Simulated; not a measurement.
# PO4B, r2SCAN: a self-consistent calculation at fixed positions

Program: an electronic-structure code (development build), plane waves with its own PAW datasets. The cell is a crystal's, with a point defect. It was generated, and needn't be a real material.

## Input

Lengths are in Å, energies in eV and positions fractional. Keys for the starting density, mixing and convergence are left out.

```yaml
crystal:
  lattice:
    - [-0.009152, 4.286198, 0.027058]
    - [4.33431, -0.009152, 0.047621]
    - [2.126083, 2.117786, -3.246258]
  atoms:
    - { symbol: P, position: [0.006676, 0.988167, 0.999408] }
    - { symbol: O, position: [0.750126, 0.244677, 0.496013] }
    - { symbol: O, position: [0.392912, 0.255379, 0.743617] }
    - { symbol: O, position: [0.72561, 0.127292, 0.270482] }
    - { symbol: O, position: [0.875368, 0.988064, 0.738249] }
    - { symbol: B, position: [0.987102, 0.595167, 0.291339] }
kpoints:
  mp_grid: { grid: [5, 5, 6], shift: [0.5, 0.0, 0.5] }
magnetization:
  spin_polarized: false
scf:
  occupations: { method: gaussian, width: 0.1134 }
  lower_state_search: "off"
hamiltonian:
  pseudopotentials: { kind: paw }
  xc: r2scan
total_charge: -1
basis:
  ecutwfc: 500
```

## Result

- Free energy: -3162.9772 eV per cell, -527.1629 eV per atom (its zero depends on the PAW datasets)
- Energy extrapolated to zero smearing: -3162.9678 eV per cell
- Valence electrons: 33
- k-points at the start of the run: 75
- Spin: not polarised

Electrons near each atom are the smooth valence density's integral over a sphere (radii in Å: P 1.39, O 0.95, B 1.15). The spheres may overlap, only waves up to 11 Å⁻¹ are summed, and the values aren't ionic charges.

| Atom | Electrons |
|---|---|
| P 1 | 9.32 |
| O 2 | 6.37 |
| O 3 | 6.17 |
| O 4 | 6.12 |
| O 5 | 6.13 |
| B 6 | 4.24 |

Long-wave Fourier components of the smooth valence density, as its integral over the cell times exp(-iG·r), in electrons:

| h k l | d, Å | Re | Im |
|---|---|---|---|
| 0 1 0 | 3.654 | 8.95 | -11.0 |
| 1 0 0 | 3.610 | 3.07 | 9.59 |
| 0 1 1 | 3.580 | 3.71 | 7.79 |
| 1 0 1 | 3.568 | 6.33 | -6.79 |
| 0 0 1 | 3.283 | -3.76 | 2.91 |
| 1 -1 0 | 3.054 | -0.80 | 0.85 |
| 1 1 1 | 3.041 | -5.13 | -2.28 |
| 1 1 0 | 2.259 | 5.47 | 9.13 |
| 1 -1 1 | 2.243 | 5.81 | 7.97 |
| 1 -1 -1 | 2.229 | 2.31 | -8.90 |
| 1 1 2 | 2.204 | 2.03 | -8.22 |
| 0 2 1 | 2.167 | -1.31 | 0.90 |
| 2 0 1 | 2.143 | -3.59 | 2.83 |
| 0 1 -1 | 1.971 | -1.20 | 1.92 |

This state isn't known to be the ground state.
